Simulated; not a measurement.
# Sn4Zr2, a composed functional: a self-consistent calculation at fixed positions

Program: an electronic-structure code (development build), plane waves with its own PAW datasets. The cell is a known structure type with other elements put in, then strained and with its atoms displaced. It was generated, and needn't be a real material.

## Input

Lengths are in Å, energies in eV and positions fractional. Keys for the starting density, mixing and convergence are left out.

```yaml
crystal:
  lattice:
    - [3.967502, -0.020703, 0.104467]
    - [2.02466, -8.360302, 0.252135]
    - [-0.103676, 0.100401, -4.127951]
  atoms:
    - { symbol: Sn, position: [0.662256, 0.501383, 0.740014] }
    - { symbol: Sn, position: [0.207559, 0.49573, 0.261345] }
    - { symbol: Zr, position: [0.091751, 0.797421, 0.689432] }
    - { symbol: Zr, position: [0.885635, 0.21172, 0.263859] }
    - { symbol: Sn, position: [0.339571, 0.127717, 0.734106] }
    - { symbol: Sn, position: [0.551081, 0.886552, 0.264507] }
kpoints:
  mp_grid: { grid: [5, 2, 5], shift: [0.0, 0.0, 0.0] }
magnetization:
  spin_polarized: false
scf:
  occupations: { method: fermi_dirac, width: 0.0311 }
  lower_state_search: "off"
hamiltonian:
  pseudopotentials: { kind: paw }
  xc: { exchange: { pbe: 0.47, rpbe: 0.53 }, correlation: pbe }
basis:
  ecutwfc: 420
```

## Result

- Free energy: -32490.4097 eV per cell, -5415.0683 eV per atom (its zero depends on the PAW datasets)
- Energy extrapolated to zero smearing: -32490.4062 eV per cell
- Valence electrons: 80
- k-points at the start of the run: 26
- Spin: not polarised

Electrons near each atom are the smooth valence density's integral over a sphere (radii in Å: Sn 1.40, Zr 1.40). The spheres may overlap, only waves up to 11 Å⁻¹ are summed, and the values aren't ionic charges.

| Atom | Electrons |
|---|---|
| Sn 1 | 12.44 |
| Sn 2 | 12.46 |
| Zr 3 | 10.06 |
| Zr 4 | 10.11 |
| Sn 5 | 12.51 |
| Sn 6 | 12.47 |

Long-wave Fourier components of the smooth valence density, as its integral over the cell times exp(-iG·r), in electrons:

| h k l | d, Å | Re | Im |
|---|---|---|---|
| 0 1 0 | 8.342 | -1.33 | -1.24 |
| 0 2 0 | 4.171 | 7.76 | 1.07 |
| 0 0 1 | 4.120 | -7.06 | -0.59 |
| 1 1 0 | 3.863 | -4.45 | -4.32 |
| 1 0 0 | 3.849 | -5.04 | -5.47 |
| 0 1 -1 | 3.767 | -0.15 | -1.56 |
| 0 1 1 | 3.626 | -1.69 | -2.16 |
| 1 2 0 | 3.240 | -17.6 | -3.69 |
| 1 -1 0 | 3.215 | -4.48 | -0.32 |
| 0 2 -1 | 3.004 | -9.90 | -0.19 |
| 1 1 -1 | 2.908 | -7.06 | -6.15 |
| 1 0 -1 | 2.868 | -2.26 | 4.17 |
| 0 2 1 | 2.864 | 11.7 | -1.63 |
| 0 3 0 | 2.781 | -32.7 | 1.60 |

This state isn't known to be the ground state.
